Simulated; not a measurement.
# ZrRh, a composed functional: a self-consistent calculation at fixed positions

Program: an electronic-structure code (development build), plane waves with its own PAW datasets. The cell matches entry 1523579 of the Crystallography Open Database, at 0.965 times its volume per atom.

## Input

Lengths are in Å, energies in eV and positions fractional. Keys for the starting density, mixing and convergence are left out.

```yaml
crystal:
  lattice:
    - [3.2564994, 0.0, 0.0]
    - [0.0, 3.2564994, 0.0]
    - [0.0, 0.0, 3.2564994]
  atoms:
    - { symbol: Zr, position: [0.5, 0.5, 0.5] }
    - { symbol: Rh, position: [0.0, 0.0, 0.0] }
kpoints:
  mp_grid: { grid: [4, 4, 4], shift: [0, 0, 0] }
magnetization:
  spin_polarized: false
scf:
  occupations: { method: fermi_dirac }
hamiltonian:
  pseudopotentials: { kind: paw }
  xc:
    exchange: pbe
    correlation: pbe
    exx: { coeff: 0.373, omega: 0.289 }
basis:
  ecutwfc: 420
```

## Result

The hybrid ran on the mesh above. Its free energy and density were then corrected to a 6×6×6 mesh, by adding the change that a PBE run showed between the two meshes.

- Free energy: -10594.8349 eV per cell, -5297.4174 eV per atom (its zero depends on the PAW datasets)
- Valence electrons: 29
- k-points at the start of the run: 10
- Spin: not polarised

Electrons near each atom are the smooth valence density's integral over a sphere (radii in Å: Zr 1.40, Rh 1.40). The spheres may overlap, only waves up to 11 Å⁻¹ are summed, and the values aren't ionic charges.

| Atom | Electrons |
|---|---|
| Zr 1 | 10.02 |
| Rh 2 | 16.50 |

Long-wave Fourier components of the smooth valence density, as its integral over the cell times exp(-iG·r), in electrons:

| h k l | d, Å | Re | Im |
|---|---|---|---|
| 0 0 1 | 3.256 | 5.11 | 0.00 |
| 0 1 0 | 3.256 | 5.11 | 0.00 |
| 1 0 0 | 3.256 | 5.11 | 0.00 |
| 0 1 1 | 2.303 | 12.1 | 0.00 |
| 0 1 -1 | 2.303 | 12.1 | 0.00 |
| 1 0 1 | 2.303 | 12.1 | 0.00 |
| 1 0 -1 | 2.303 | 12.1 | 0.00 |
| 1 1 0 | 2.303 | 12.1 | 0.00 |
| 1 -1 0 | 2.303 | 12.1 | 0.00 |
| 1 1 1 | 1.880 | 3.15 | 0.00 |
| 1 1 -1 | 1.880 | 3.15 | 0.00 |
| 1 -1 1 | 1.880 | 3.15 | 0.00 |
| 1 -1 -1 | 1.880 | 3.15 | 0.00 |
| 0 0 2 | 1.628 | 6.42 | 0.00 |

This state isn't known to be the ground state.
